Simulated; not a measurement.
# LiRhF6, r2SCAN: a self-consistent calculation at fixed positions

Program: an electronic-structure code (development build), plane waves with its own PAW datasets. The cell is strained, with displaced atoms. It was generated, and needn't be a real material.

## Input

Lengths are in Å, energies in eV and positions fractional. Keys for the starting density, mixing and convergence are left out.

```yaml
crystal:
  lattice:
    - [2.476903, 4.356034, -0.021915]
    - [-2.582287, 4.416878, -0.044687]
    - [0.055629, -2.958923, 4.603789]
  atoms:
    - { symbol: Li, position: [0.50543, 0.497379, 0.507534] }
    - { symbol: Rh, position: [0.985038, 0.026993, 0.029103] }
    - { symbol: F, position: [0.245341, 0.87819, 0.749598] }
    - { symbol: F, position: [0.643578, 0.245876, 0.776918] }
    - { symbol: F, position: [0.880614, 0.644701, 0.767857] }
    - { symbol: F, position: [0.751409, 0.116188, 0.237718] }
    - { symbol: F, position: [0.345967, 0.787973, 0.230264] }
    - { symbol: F, position: [0.109032, 0.364517, 0.211495] }
kpoints:
  mp_grid: { grid: [4, 4, 4], shift: [0.5, 0.5, 0.0] }
magnetization:
  spin_polarized: false
scf:
  occupations: { method: gaussian, width: 0.0117 }
  lower_state_search: "off"
hamiltonian:
  pseudopotentials: { kind: paw }
  xc: r2scan
basis:
  ecutwfc: 500
```

## Result

- Free energy: -11476.1551 eV per cell, -1434.5194 eV per atom (its zero depends on the PAW datasets)
- Energy extrapolated to zero smearing: -11476.1543 eV per cell
- Valence electrons: 62
- k-points at the start of the run: 32
- Spin: not polarised

Electrons near each atom are the smooth valence density's integral over a sphere (radii in Å: Li 1.40, Rh 1.40, F 0.96). The spheres may overlap, only waves up to 11 Å⁻¹ are summed, and the values aren't ionic charges.

| Atom | Electrons |
|---|---|
| Li 1 | 3.21 |
| Rh 2 | 17.61 |
| F 3 | 6.65 |
| F 4 | 6.71 |
| F 5 | 6.68 |
| F 6 | 6.77 |
| F 7 | 6.74 |
| F 8 | 6.75 |

Long-wave Fourier components of the smooth valence density, as the integral over the cell of the density times exp(-iG·r), in electrons:

| h k l | d, Å | Re | Im |
|---|---|---|---|
| 0 0 1 | 4.581 | 15.3 | -1.98 |
| 1 1 -1 | 4.196 | 11.5 | 0.87 |
| 0 1 0 | 4.196 | 13.2 | -1.87 |
| 1 0 0 | 4.136 | 12.7 | 1.27 |
| 0 1 -1 | 3.748 | 18.6 | 0.31 |
| 1 1 0 | 3.672 | 18.7 | -1.41 |
| 1 0 -1 | 3.667 | 19.1 | 3.78 |
| 1 1 -2 | 2.724 | 8.19 | 2.19 |
| 0 1 1 | 2.695 | 5.06 | -5.35 |
| 1 0 1 | 2.693 | 7.02 | -1.09 |
| 1 2 -1 | 2.558 | -1.86 | 0.95 |
| 1 -1 0 | 2.529 | -4.49 | 1.08 |
| 2 1 -1 | 2.505 | -3.11 | 1.97 |
| 0 1 -2 | 2.351 | 4.20 | 0.81 |

This state isn't known to be the ground state.
